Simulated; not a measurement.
# Ce2N2, PBE: a self-consistent calculation at fixed positions

Program: an electronic-structure code (development build), plane waves with its own PAW datasets. The cell matches entry 9008612 of the Crystallography Open Database, at 1.033 times its volume per atom.

## Input

Lengths are in Å, energies in eV and positions fractional. Keys for the starting density, mixing and convergence are left out.

```yaml
crystal:
  lattice:
    - [2.5329188, 5.06583759, 2.5329188]
    - [2.5329188, 0.0, 2.5329188]
    - [-2.5329188, 0.0, 2.5329188]
  atoms:
    - { symbol: Ce, position: [0.0, 0.0, 0.0], spin: 1.0 }
    - { symbol: Ce, position: [0.5, 0.0, 0.5], spin: 1.0 }
    - { symbol: "N", position: [0.0, 0.5, 0.5], spin: 0.0 }
    - { symbol: "N", position: [0.5, 0.5, 0.0], spin: 0.0 }
kpoints:
  mp_grid: { grid: [4, 6, 5], shift: [0.0, 0.0, 0.0] }
magnetization:
  spin_polarized: true
scf:
  occupations: { method: tetrahedron }
hamiltonian:
  pseudopotentials: { kind: paw }
  xc: pbe
basis:
  ecutwfc: 420
```

## Result

- Free energy: -13925.0738 eV per cell, -3481.2685 eV per atom (its zero depends on the PAW datasets)
- Valence electrons: 34
- k-points at the start of the run: 42
- Spin: collinear
- Total spin moment of the cell: about 0.9 μB

Electrons near each atom are the smooth valence density's integral over a sphere (radii in Å: Ce 1.40, N 1.02). The spheres may overlap, only waves up to 11 Å⁻¹ are summed, and the values aren't ionic charges. The spin moments are the program's own, from other spheres that don't overlap.

| Atom | Electrons | Spin moment, μB |
|---|---|---|
| Ce 1 | 9.43 | 0.34 |
| Ce 2 | 9.43 | 0.34 |
| N 3 | 4.78 | -0.03 |
| N 4 | 4.78 | -0.03 |

Long-wave Fourier components of the smooth valence density, as its integral over the cell times exp(-iG·r), in electrons:

| h k l | d, Å | Re | Im |
|---|---|---|---|
| 0 1 0 | 2.925 | 1.92 | 0.00 |
| 1 0 1 | 2.925 | 1.92 | 0.00 |
| 1 0 -1 | 2.925 | 1.92 | 0.00 |
| 2 1 0 | 2.925 | 1.92 | 0.00 |
| 1 1 1 | 2.533 | 12.4 | 0.00 |
| 1 1 -1 | 2.533 | 12.4 | 0.00 |
| 2 0 0 | 2.533 | 12.4 | 0.00 |
| 2 2 0 | 1.791 | 4.68 | 0.00 |
| 0 0 2 | 1.791 | 4.68 | 0.00 |
| 1 -1 1 | 1.791 | 4.68 | 0.00 |
| 1 -1 -1 | 1.791 | 4.68 | 0.00 |
| 3 1 1 | 1.791 | 4.68 | 0.00 |
| 3 1 -1 | 1.791 | 4.68 | 0.00 |
| 0 1 2 | 1.527 | -2.30 | 0.00 |

This state isn't known to be the ground state. An open f shell has many self-consistent states, and a run often ends in a higher one.
